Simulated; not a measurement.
# V2Si4Li2, PBE: a self-consistent calculation at fixed positions

Program: an electronic-structure code (development build), plane waves with its own PAW datasets. The cell is a known structure type with other elements put in, at an estimated volume. It was generated, and needn't be a real material.

## Input

Lengths are in Å, energies in eV and positions fractional. Keys for the starting density, mixing and convergence are left out.

```yaml
crystal:
  lattice:
    - [3.17828993, 0.0, 0.0]
    - [-3.17829093, 5.50497456, 0.0]
    - [-1.58914547, 0.91749576, 5.51629916]
  atoms:
    - { symbol: V, position: [0.5, 0.25, 0.5], spin: 2.0 }
    - { symbol: V, position: [0.5, 0.75, 0.5], spin: 2.0 }
    - { symbol: Si, position: [0.2418, 0.3791, 0.7254] }
    - { symbol: Si, position: [0.2418, 0.8791, 0.7254] }
    - { symbol: Si, position: [0.7582, 0.1209, 0.2746] }
    - { symbol: Si, position: [0.7582, 0.6209, 0.2746] }
    - { symbol: Li, position: [0.0, 0.0, 0.0] }
    - { symbol: Li, position: [0.0, 0.5, 0.0] }
kpoints:
  mp_grid: { grid: [7, 4, 3], shift: [0.5, 0.0, 0.0] }
magnetization:
  spin_polarized: true
scf:
  occupations: { method: fermi_dirac }
hamiltonian:
  pseudopotentials: { kind: paw }
  xc: pbe
basis:
  ecutwfc: 420
```

## Result

- Free energy: -8772.0718 eV per cell, -1096.5090 eV per atom (its zero depends on the PAW datasets)
- Energy extrapolated to zero smearing: -8771.9976 eV per cell
- Valence electrons: 48
- k-points at the start of the run: 43
- Spin: collinear, with every site's spin moment under 0.01 μB

Electrons near each atom are the smooth valence density's integral over a sphere (radii in Å: V 1.40, Si 1.40, Li 1.40). The spheres may overlap, only waves up to 11 Å⁻¹ are summed, and the values aren't ionic charges.

| Atom | Electrons |
|---|---|
| V 1 | 13.39 |
| V 2 | 13.39 |
| Si 3 | 3.91 |
| Si 4 | 3.91 |
| Si 5 | 3.91 |
| Si 6 | 3.91 |
| Li 7 | 3.47 |
| Li 8 | 3.47 |

Long-wave Fourier components of the smooth valence density, as its integral over the cell times exp(-iG·r), in electrons:

| h k l | d, Å | Re | Im |
|---|---|---|---|
| 0 0 1 | 5.516 | -19.3 | 0.00 |
| 0 0 2 | 2.758 | 16.2 | 0.00 |
| 0 2 0 | 2.715 | -11.9 | 0.00 |
| 1 -2 -1 | 2.715 | -11.9 | 0.00 |
| 1 0 0 | 2.715 | -11.9 | 0.00 |
| 0 2 1 | 2.612 | 15.9 | 0.00 |
| 1 -2 0 | 2.612 | 15.9 | 0.00 |
| 1 0 -1 | 2.612 | 15.9 | 0.00 |
| 0 2 -1 | 2.292 | 17.6 | 0.00 |
| 1 0 1 | 2.292 | 17.6 | 0.00 |
| 1 -2 -2 | 2.292 | 17.6 | 0.00 |
| 0 2 2 | 2.116 | -8.79 | 0.00 |
| 1 -2 1 | 2.116 | -8.80 | 0.00 |
| 1 0 -2 | 2.116 | -8.79 | 0.00 |

This state isn't known to be the ground state.
